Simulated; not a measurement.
# K4Al4Si4O16Ir, PBE: a self-consistent calculation at fixed positions

Program: an electronic-structure code (development build), plane waves with its own PAW datasets. The cell is a crystal's, with a point defect. It was generated, and needn't be a real material.

## Input

Lengths are in Å, energies in eV and positions fractional. Keys for the starting density, mixing and convergence are left out.

```yaml
crystal:
  lattice:
    - [8.007136, 4.766849, 0.120385]
    - [-2.596562, 4.641305, 0.065665]
    - [0.046189, 0.154672, 8.943224]
  atoms:
    - { symbol: K, position: [0.003392, 0.017812, 0.248417] }
    - { symbol: K, position: [0.495699, 0.511816, 0.255622] }
    - { symbol: K, position: [0.993926, 0.000715, 0.764942] }
    - { symbol: K, position: [0.496826, 0.477613, 0.752231] }
    - { symbol: Al, position: [0.169912, 0.496469, 0.059058] }
    - { symbol: Al, position: [0.660889, 0.989328, 0.072591] }
    - { symbol: Al, position: [0.325667, 0.006254, 0.550416] }
    - { symbol: Al, position: [0.839742, 0.477214, 0.549845] }
    - { symbol: Si, position: [0.145757, 0.519948, 0.432573] }
    - { symbol: Si, position: [0.667361, 0.001948, 0.445623] }
    - { symbol: Si, position: [0.327831, 0.01105, 0.945398] }
    - { symbol: Si, position: [0.838076, 0.477683, 0.955595] }
    - { symbol: O, position: [0.305996, 0.717883, 0.994104] }
    - { symbol: O, position: [0.808547, 0.189023, 0.005099] }
    - { symbol: O, position: [0.494813, 0.076989, 0.000733] }
    - { symbol: O, position: [0.986705, 0.604261, 0.993267] }
    - { symbol: O, position: [0.210816, 0.192006, 0.002417] }
    - { symbol: O, position: [0.695804, 0.702408, 0.992123] }
    - { symbol: O, position: [0.003772, 0.595127, 0.512357] }
    - { symbol: O, position: [0.507659, 0.098454, 0.514259] }
    - { symbol: O, position: [0.308514, 0.681561, 0.502416] }
    - { symbol: O, position: [0.803533, 0.180001, 0.504871] }
    - { symbol: O, position: [0.196995, 0.195835, 0.506893] }
    - { symbol: O, position: [0.690458, 0.728022, 0.488025] }
    - { symbol: O, position: [0.152333, 0.518604, 0.259912] }
    - { symbol: O, position: [0.665237, 0.989216, 0.258144] }
    - { symbol: O, position: [0.331279, 0.002262, 0.763218] }
    - { symbol: O, position: [0.835952, 0.487672, 0.758945] }
    - { symbol: Ir, position: [0.351021, 0.039977, 0.162341] }
kpoints:
  mp_grid: { grid: [2, 4, 2], shift: [0.5, 0.5, 0.5] }
magnetization:
  spin_polarized: false
scf:
  occupations: { method: fermi_dirac }
  lower_state_search: "off"
hamiltonian:
  pseudopotentials: { kind: paw }
  xc: pbe
basis:
  ecutwfc: 420
```

## Result

- Free energy: -31881.3954 eV per cell, -1099.3585 eV per atom (its zero depends on the PAW datasets)
- Energy extrapolated to zero smearing: -31881.2951 eV per cell
- Valence electrons: 177
- k-points at the start of the run: 8
- Spin: not polarised

Electrons near each atom are the smooth valence density's integral over a sphere (radii in Å: K 1.40, Al 1.40, Si 1.40, O 0.95, Ir 1.40). The spheres may overlap, only waves up to 11 Å⁻¹ are summed, and the values aren't ionic charges.

| Atom | Electrons |
|---|---|
| K 1 | 7.83 |
| K 2 | 7.88 |
| K 3 | 7.81 |
| K 4 | 7.80 |
| Al 5 | 3.76 |
| Al 6 | 4.69 |
| Al 7 | 4.42 |
| Al 8 | 4.06 |
| Si 9 | 6.48 |
| Si 10 | 7.13 |
| Si 11 | 8.67 |
| Si 12 | 6.32 |
| O 13 | 5.88 |
| O 14 | 5.86 |
| O 15 | 5.94 |
| O 16 | 5.85 |
| O 17 | 6.02 |
| O 18 | 5.80 |
| O 19 | 5.98 |
| O 20 | 5.84 |
| O 21 | 5.71 |
| O 22 | 5.87 |
| O 23 | 5.82 |
| O 24 | 5.92 |
| O 25 | 5.93 |
| O 26 | 5.90 |
| O 27 | 5.85 |
| O 28 | 5.77 |
| Ir 29 | 16.52 |

Long-wave Fourier components of the smooth valence density, as the integral over the cell of the density times exp(-iG·r), in electrons:

| h k l | d, Å | Re | Im |
|---|---|---|---|
| 1 0 0 | 9.313 | -9.40 | -12.8 |
| 0 0 1 | 8.939 | 9.13 | -12.9 |
| 1 0 1 | 6.533 | -13.9 | 0.94 |
| 1 0 -1 | 6.368 | 5.67 | -14.2 |
| 0 1 0 | 5.315 | 16.8 | -3.17 |
| 1 1 0 | 4.670 | -15.5 | -9.44 |
| 2 0 0 | 4.657 | -5.57 | 15.0 |
| 0 1 1 | 4.618 | 7.95 | -12.1 |
| 1 -1 0 | 4.565 | -9.75 | -9.17 |
| 0 1 -1 | 4.521 | 8.72 | 9.92 |
| 0 0 2 | 4.470 | 20.3 | -6.79 |
| 1 1 1 | 4.198 | 6.83 | -2.25 |
| 2 0 1 | 4.174 | -15.4 | 16.5 |
| 2 0 -1 | 4.087 | 9.89 | 10.2 |

This state isn't known to be the ground state.
